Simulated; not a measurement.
# Ag4I2Br2, a composed functional: a self-consistent calculation at fixed positions

Program: an electronic-structure code (development build), plane waves with its own PAW datasets. The cell is a known structure type with other elements put in, at an estimated volume. It was generated, and needn't be a real material.

## Input

Lengths are in Å, energies in eV and positions fractional. Keys for the starting density, mixing and convergence are left out.

```yaml
crystal:
  lattice:
    - [7.194796, 0.0, 0.0]
    - [0.0, 4.412316, 0.0]
    - [4.0e-05, 0.0, 7.43922]
  atoms:
    - { symbol: Ag, position: [0.53302, 0.0, 0.74363] }
    - { symbol: Ag, position: [0.99824, 0.5, 0.75634] }
    - { symbol: Ag, position: [0.53302, 0.0, 0.25638] }
    - { symbol: Ag, position: [0.99824, 0.5, 0.24366] }
    - { symbol: I, position: [0.17386, 0.0, 0.5] }
    - { symbol: I, position: [0.357, 0.5, 0.0] }
    - { symbol: Br, position: [0.68091, 0.5, 0.5] }
    - { symbol: Br, position: [0.85072, 0.0, 0.0] }
kpoints:
  mp_grid: { grid: [2, 2, 1], shift: [0, 0, 0] }
magnetization:
  spin_polarized: false
scf:
  occupations: { method: fermi_dirac }
hamiltonian:
  pseudopotentials: { kind: paw }
  xc: { preset: r2scan0, exx: 0.248 }
basis:
  ecutwfc: 500
```

## Result

The hybrid ran on the mesh above. Its free energy and density were then corrected to a 3×4×3 mesh, by adding the change that an r2SCAN run showed between the two meshes.

- Free energy: -51057.8771 eV per cell, -6382.2346 eV per atom (its zero depends on the PAW datasets)
- Valence electrons: 124
- k-points at the start of the run: 4
- Spin: not polarised

Electrons near each atom are the smooth valence density's integral over a sphere (radii in Å: Ag 1.40, I 1.40, Br 1.40). The spheres may overlap, only waves up to 11 Å⁻¹ are summed, and the values aren't ionic charges.

| Atom | Electrons |
|---|---|
| Ag 1 | 17.79 |
| Ag 2 | 17.79 |
| Ag 3 | 17.79 |
| Ag 4 | 17.79 |
| I 5 | 15.08 |
| I 6 | 15.08 |
| Br 7 | 6.06 |
| Br 8 | 6.06 |

Long-wave Fourier components of the smooth valence density, as its integral over the cell times exp(-iG·r), in electrons:

| h k l | d, Å | Re | Im |
|---|---|---|---|
| 1 0 0 | 7.195 | -0.71 | -7.72 |
| 1 0 1 | 5.172 | -7.30 | 0.69 |
| 1 0 -1 | 5.172 | -7.30 | 0.69 |
| 0 1 1 | 3.795 | -18.3 | 0.00 |
| 0 1 -1 | 3.795 | -18.3 | 0.00 |
| 1 1 0 | 3.761 | -40.2 | 3.98 |
| 1 -1 0 | 3.761 | -40.2 | 3.98 |
| 0 0 2 | 3.720 | -25.6 | 0.00 |
| 2 0 0 | 3.597 | 41.3 | -8.23 |
| 1 1 1 | 3.357 | 2.37 | 24.1 |
| 1 -1 1 | 3.357 | 2.37 | 24.1 |
| 1 1 -1 | 3.357 | 2.37 | 24.1 |
| 1 -1 -1 | 3.357 | 2.37 | 24.1 |
| 1 0 2 | 3.304 | -1.77 | -18.3 |

This state isn't known to be the ground state.
